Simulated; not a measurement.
# NH3, PBE: a self-consistent calculation at fixed positions

Program: an electronic-structure code (development build), plane waves with its own PAW datasets. The system is an isolated atom, molecule or cluster in a periodic box.

## Input

Lengths are in Å, energies in eV and positions fractional. Keys for the starting density, mixing and convergence are left out.

```yaml
crystal:
  lattice:
    - [11.634372, 0.0, 0.0]
    - [0.0, 10.856806, 0.0]
    - [0.0, 0.0, 11.683763]
  atoms:
    - { symbol: "N", position: [0.492698559, 0.525786617, 0.497845691] }
    - { symbol: H, position: [0.532883876, 0.480438297, 0.436217874] }
    - { symbol: H, position: [0.43806973, 0.469444366, 0.540896631] }
    - { symbol: H, position: [0.56193027, 0.530555634, 0.563782126] }
kpoints:
  mp_grid: { grid: [1, 1, 1], shift: [0.0, 0.0, 0.0] }
magnetization:
  spin_polarized: false
scf:
  occupations: { method: fermi_dirac }
  lower_state_search: "off"
hamiltonian:
  pseudopotentials: { kind: paw }
  xc: pbe
basis:
  ecutwfc: 420
```

## Result

- Free energy: -432.4179 eV per cell, -108.1045 eV per atom (its zero depends on the PAW datasets)
- Energy extrapolated to zero smearing: -432.4179 eV per cell
- Valence electrons: 8
- k-points at the start of the run: 1
- Spin: not polarised

Electrons near each atom are the smooth valence density's integral over a sphere (radii in Å: N 1.02, H 0.66). The spheres may overlap, only waves up to 11 Å⁻¹ are summed, and the values aren't ionic charges.

| Atom | Electrons |
|---|---|
| N 1 | 5.37 |
| H 2 | 1.02 |
| H 3 | 0.97 |
| H 4 | 0.81 |

Long-wave Fourier components of the smooth valence density, as its integral over the cell times exp(-iG·r), in electrons:

| h k l | d, Å | Re | Im |
|---|---|---|---|
| 0 0 1 | 11.684 | -7.62 | 0.13 |
| 1 0 0 | 11.634 | -7.62 | -0.09 |
| 0 1 0 | 10.857 | -7.58 | 0.81 |
| 1 0 1 | 8.244 | 7.27 | 0.02 |
| 1 0 -1 | 8.244 | 7.26 | 0.21 |
| 0 1 1 | 7.953 | 7.20 | -0.90 |
| 0 1 -1 | 7.953 | 7.25 | -0.67 |
| 1 1 0 | 7.938 | 7.20 | -0.70 |
| 1 -1 0 | 7.938 | 7.25 | 0.87 |
| 1 1 1 | 6.566 | -6.85 | 0.70 |
| 1 1 -1 | 6.566 | -6.89 | 0.60 |
| 1 -1 1 | 6.566 | -6.94 | -0.73 |
| 1 -1 -1 | 6.566 | -6.88 | -0.99 |
| 0 0 2 | 5.842 | 6.59 | -0.22 |

This state isn't known to be the ground state.
